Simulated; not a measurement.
# V2N2, PBE: a self-consistent calculation at fixed positions

Program: an electronic-structure code (development build), plane waves with its own PAW datasets. The cell is a known structure type with other elements put in, at an estimated volume. It was generated, and needn't be a real material.

## Input

Lengths are in Å, energies in eV and positions fractional. Keys for the starting density, mixing and convergence are left out.

```yaml
crystal:
  lattice:
    - [2.07528624, 2.07528624, 0.0]
    - [-2.07528624, 2.07528624, 0.0]
    - [0.0, 0.0, 4.15057249]
  atoms:
    - { symbol: V, position: [0.0, 0.0, 0.0], spin: 2.0 }
    - { symbol: V, position: [0.5, 0.5, 0.5], spin: -2.0 }
    - { symbol: "N", position: [0.0, 0.0, 0.5] }
    - { symbol: "N", position: [0.5, 0.5, 0.0] }
kpoints:
  mp_grid: { grid: [6, 6, 4], shift: [0.0, 0.0, 0.5] }
magnetization:
  spin_polarized: true
scf:
  occupations: { method: fermi_dirac, width: 0.0208 }
hamiltonian:
  pseudopotentials: { kind: paw }
  xc: pbe
basis:
  ecutwfc: 420
```

## Result

- Free energy: -6596.6956 eV per cell, -1649.1739 eV per atom (its zero depends on the PAW datasets)
- Energy extrapolated to zero smearing: -6596.6917 eV per cell
- Valence electrons: 36
- k-points at the start of the run: 20
- Spin: collinear
- Total spin moment of the cell: about 0.0 μB

Electrons near each atom are the smooth valence density's integral over a sphere (radii in Å: V 1.40, N 1.02). The spheres may overlap, only waves up to 11 Å⁻¹ are summed, and the values aren't ionic charges. The spin moments are the program's own, from other spheres that don't overlap.

| Atom | Electrons | Spin moment, μB |
|---|---|---|
| V 1 | 12.97 | 0.47 |
| V 2 | 12.97 | -0.47 |
| N 3 | 5.06 | 0.00 |
| N 4 | 5.06 | 0.00 |

Long-wave Fourier components of the smooth valence density, as its integral over the cell times exp(-iG·r), in electrons:

| h k l | d, Å | Re | Im |
|---|---|---|---|
| 0 1 1 | 2.396 | 8.36 | 0.00 |
| 0 1 -1 | 2.396 | 8.36 | 0.00 |
| 1 0 1 | 2.396 | 8.36 | 0.00 |
| 1 0 -1 | 2.396 | 8.36 | 0.00 |
| 0 0 2 | 2.075 | 16.3 | 0.00 |
| 1 1 0 | 2.075 | 16.3 | 0.00 |
| 1 -1 0 | 2.075 | 16.3 | 0.00 |
| 1 1 2 | 1.467 | 9.09 | 0.00 |
| 1 1 -2 | 1.467 | 9.09 | 0.00 |
| 1 -1 2 | 1.467 | 9.09 | 0.00 |
| 1 -1 -2 | 1.467 | 9.09 | 0.00 |
| 0 2 0 | 1.467 | 9.09 | 0.00 |
| 2 0 0 | 1.467 | 9.09 | 0.00 |
| 0 1 3 | 1.251 | 3.93 | 0.00 |

This state isn't known to be the ground state.
